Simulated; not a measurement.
# C4O8, r2SCAN: a self-consistent calculation at fixed positions

Program: an electronic-structure code (development build), plane waves with its own PAW datasets. The cell is strained, with displaced atoms. It was generated, and needn't be a real material.

## Input

Lengths are in Å, energies in eV and positions fractional. Keys for the starting density, mixing and convergence are left out.

```yaml
crystal:
  lattice:
    - [5.56144804, 0.01778544, 0.02648926]
    - [0.01778544, 5.58129848, -0.00777756]
    - [0.02648926, -0.00777756, 5.5896389]
  atoms:
    - { symbol: C, position: [0.00229753, 0.99965636, 0.99562599] }
    - { symbol: C, position: [0.49564617, 0.99542959, 0.50264119] }
    - { symbol: C, position: [0.48811399, 0.49865618, 0.00868063] }
    - { symbol: C, position: [0.01206426, 0.52090001, 0.49114725] }
    - { symbol: O, position: [0.11547216, 0.10710238, 0.09331254] }
    - { symbol: O, position: [0.38673894, 0.88852314, 0.59909988] }
    - { symbol: O, position: [0.6035044, 0.39052937, 0.88807329] }
    - { symbol: O, position: [0.88064295, 0.61247704, 0.39002984] }
    - { symbol: O, position: [0.88390985, 0.89311921, 0.89157827] }
    - { symbol: O, position: [0.60060457, 0.10185758, 0.38423881] }
    - { symbol: O, position: [0.39277576, 0.60597845, 0.11148698] }
    - { symbol: O, position: [0.10662535, 0.40220668, 0.62272827] }
kpoints:
  mp_grid: { grid: [3, 3, 3], shift: [0.5, 0.0, 0.0] }
magnetization:
  spin_polarized: false
scf:
  occupations: { method: fermi_dirac, width: 0.024 }
  lower_state_search: "off"
hamiltonian:
  pseudopotentials: { kind: paw }
  xc: r2scan
basis:
  ecutwfc: 500
```

## Result

- Free energy: -5542.6622 eV per cell, -461.8885 eV per atom (its zero depends on the PAW datasets)
- Energy extrapolated to zero smearing: -5542.6622 eV per cell
- Valence electrons: 64
- k-points at the start of the run: 14
- Spin: not polarised

Electrons near each atom are the smooth valence density's integral over a sphere (radii in Å: C 1.06, O 0.95). The spheres may overlap, only waves up to 11 Å⁻¹ are summed, and the values aren't ionic charges.

| Atom | Electrons |
|---|---|
| C 1 | 7.34 |
| C 2 | 7.51 |
| C 3 | 7.45 |
| C 4 | 6.82 |
| O 5 | 6.34 |
| O 6 | 6.39 |
| O 7 | 6.19 |
| O 8 | 6.26 |
| O 9 | 6.26 |
| O 10 | 6.27 |
| O 11 | 6.45 |
| O 12 | 6.13 |

Long-wave Fourier components of the smooth valence density, as its integral over the cell times exp(-iG·r), in electrons:

| h k l | d, Å | Re | Im |
|---|---|---|---|
| 0 0 1 | 5.589 | 0.52 | 0.18 |
| 0 1 0 | 5.581 | 0.01 | 0.96 |
| 1 0 0 | 5.561 | -0.77 | -0.61 |
| 1 0 1 | 3.961 | 0.78 | 1.02 |
| 0 1 -1 | 3.955 | -0.53 | -1.27 |
| 1 1 0 | 3.952 | -0.48 | 0.73 |
| 0 1 1 | 3.944 | 0.64 | -1.70 |
| 1 -1 0 | 3.927 | 0.30 | -0.29 |
| 1 0 -1 | 3.924 | 0.22 | -1.28 |
| 1 1 1 | 3.234 | 25.4 | 0.44 |
| 1 -1 1 | 3.226 | 25.9 | 0.83 |
| 1 1 -1 | 3.220 | 25.6 | -0.20 |
| 1 -1 -1 | 3.200 | 26.7 | 0.42 |
| 0 0 2 | 2.795 | 14.3 | 0.40 |

This state isn't known to be the ground state.
